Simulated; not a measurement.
# Pb4Mg8, r2SCAN: a self-consistent calculation at fixed positions

Program: an electronic-structure code (development build), plane waves with its own PAW datasets. The cell is strained, with displaced atoms. It was generated, and needn't be a real material.

## Input

Lengths are in Å, energies in eV and positions fractional. Keys for the starting density, mixing and convergence are left out.

```yaml
crystal:
  lattice:
    - [-3.383398, 0.000951, 3.380429]
    - [3.387168, -6.77186, 3.382298]
    - [3.385476, 6.77207, 3.384409]
  atoms:
    - { symbol: Pb, position: [0.996627, 0.994346, 0.008096] }
    - { symbol: Pb, position: [0.996489, 0.495942, 0.496916] }
    - { symbol: Pb, position: [0.494063, 0.00222, 0.501061] }
    - { symbol: Pb, position: [0.50776, 0.493695, 0.00258] }
    - { symbol: Mg, position: [0.999291, 0.123135, 0.382214] }
    - { symbol: Mg, position: [0.997649, 0.625912, 0.876726] }
    - { symbol: Mg, position: [0.497325, 0.121787, 0.876144] }
    - { symbol: Mg, position: [0.49781, 0.626742, 0.366511] }
    - { symbol: Mg, position: [0.016987, 0.379874, 0.130727] }
    - { symbol: Mg, position: [0.998178, 0.876483, 0.635316] }
    - { symbol: Mg, position: [0.505798, 0.371014, 0.625202] }
    - { symbol: Mg, position: [0.502259, 0.865793, 0.125825] }
kpoints:
  mp_grid: { grid: [4, 3, 3], shift: [0.0, 0.0, 0.0] }
magnetization:
  spin_polarized: false
scf:
  occupations: { method: fermi_dirac }
  lower_state_search: "off"
hamiltonian:
  pseudopotentials: { kind: paw }
  xc: r2scan
basis:
  ecutwfc: 500
```

## Result

- Free energy: -63096.4971 eV per cell, -5258.0414 eV per atom (its zero depends on the PAW datasets)
- Energy extrapolated to zero smearing: -63096.4864 eV per cell
- Valence electrons: 136
- k-points at the start of the run: 19
- Spin: not polarised

Electrons near each atom are the smooth valence density's integral over a sphere (radii in Å: Pb 1.40, Mg 1.40). The spheres may overlap, only waves up to 11 Å⁻¹ are summed, and the values aren't ionic charges.

| Atom | Electrons |
|---|---|
| Pb 1 | 12.32 |
| Pb 2 | 12.31 |
| Pb 3 | 12.32 |
| Pb 4 | 12.34 |
| Mg 5 | 8.87 |
| Mg 6 | 8.85 |
| Mg 7 | 8.84 |
| Mg 8 | 8.86 |
| Mg 9 | 8.86 |
| Mg 10 | 8.84 |
| Mg 11 | 8.85 |
| Mg 12 | 8.87 |

Long-wave Fourier components of the smooth valence density, as the integral over the cell of the density times exp(-iG·r), in electrons:

| h k l | d, Å | Re | Im |
|---|---|---|---|
| 0 0 1 | 7.818 | 0.33 | -1.02 |
| 0 1 0 | 7.818 | -0.04 | 0.12 |
| 0 1 -1 | 6.772 | -1.16 | 0.54 |
| 0 1 1 | 4.787 | 0.02 | 3.01 |
| 1 0 0 | 4.783 | -0.03 | 0.12 |
| 0 1 -2 | 4.083 | 0.64 | -1.31 |
| 0 2 -1 | 4.083 | 0.21 | 1.71 |
| 1 -1 0 | 4.082 | 0.59 | -0.90 |
| 1 0 -1 | 4.081 | 0.45 | -0.04 |
| 1 0 1 | 4.079 | -1.21 | 0.27 |
| 1 1 0 | 4.078 | -0.56 | 0.15 |
| 0 0 2 | 3.909 | 36.7 | -1.03 |
| 0 2 0 | 3.909 | 37.8 | 1.59 |
| 1 -1 1 | 3.907 | 40.7 | -1.10 |

This state isn't known to be the ground state.
